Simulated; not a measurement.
# CH3, r2SCAN: a self-consistent calculation at fixed positions

Program: an electronic-structure code (development build), plane waves with its own PAW datasets. The system is an isolated atom, molecule or cluster in a periodic box.

## Input

Lengths are in Å, energies in eV and positions fractional. Keys for the starting density, mixing and convergence are left out.

```yaml
crystal:
  lattice:
    - [10.336532, 0.0, 0.0]
    - [0.0, 10.659684, 0.0]
    - [0.0, 0.0, 9.228119]
  atoms:
    - { symbol: C, position: [0.501385969, 0.50335353, 0.466478801], spin: 1.0 }
    - { symbol: H, position: [0.554425588, 0.417796616, 0.458925752] }
    - { symbol: H, position: [0.428213883, 0.497508823, 0.541074248] }
    - { symbol: H, position: [0.571786117, 0.582203384, 0.504527054] }
kpoints:
  mp_grid: { grid: [1, 1, 1], shift: [0.0, 0.0, 0.0] }
magnetization:
  spin_polarized: true
scf:
  occupations: { method: gaussian, width: 0.0187 }
hamiltonian:
  pseudopotentials: { kind: paw }
  xc: r2scan
basis:
  ecutwfc: 500
```

## Result

- Free energy: -297.9151 eV per cell, -74.4788 eV per atom (its zero depends on the PAW datasets)
- Energy extrapolated to zero smearing: -297.9151 eV per cell
- Valence electrons: 7
- k-points at the start of the run: 1
- Spin: collinear
- Total spin moment of the cell: about 1.0 μB

Electrons near each atom are the smooth valence density's integral over a sphere (radii in Å: C 1.06, H 0.66). The spheres may overlap, only waves up to 11 Å⁻¹ are summed, and the values aren't ionic charges. The spin moments are the program's own, from other spheres that don't overlap.

| Atom | Electrons | Spin moment, μB |
|---|---|---|
| C 1 | 4.20 | 0.16 |
| H 2 | 0.90 | 0.00 |
| H 3 | 0.96 | 0.00 |
| H 4 | 0.79 | 0.00 |

Long-wave Fourier components of the smooth valence density, as its integral over the cell times exp(-iG·r), in electrons:

| h k l | d, Å | Re | Im |
|---|---|---|---|
| 0 1 0 | 10.660 | -6.48 | 0.08 |
| 1 0 0 | 10.336 | -6.47 | 0.34 |
| 0 0 1 | 9.228 | -6.46 | -0.82 |
| 1 1 0 | 7.421 | 5.95 | -0.31 |
| 1 -1 0 | 7.421 | 6.05 | -0.18 |
| 0 1 1 | 6.977 | 5.90 | 0.67 |
| 0 1 -1 | 6.977 | 6.08 | -0.84 |
| 1 0 1 | 6.884 | 6.13 | 0.47 |
| 1 0 -1 | 6.884 | 5.82 | -1.11 |
| 1 1 1 | 5.783 | -5.55 | -0.46 |
| 1 1 -1 | 5.783 | -5.43 | 1.06 |
| 1 -1 1 | 5.783 | -5.83 | -0.52 |
| 1 -1 -1 | 5.783 | -5.37 | 0.86 |
| 0 2 0 | 5.330 | 5.15 | -0.13 |

This state isn't known to be the ground state.
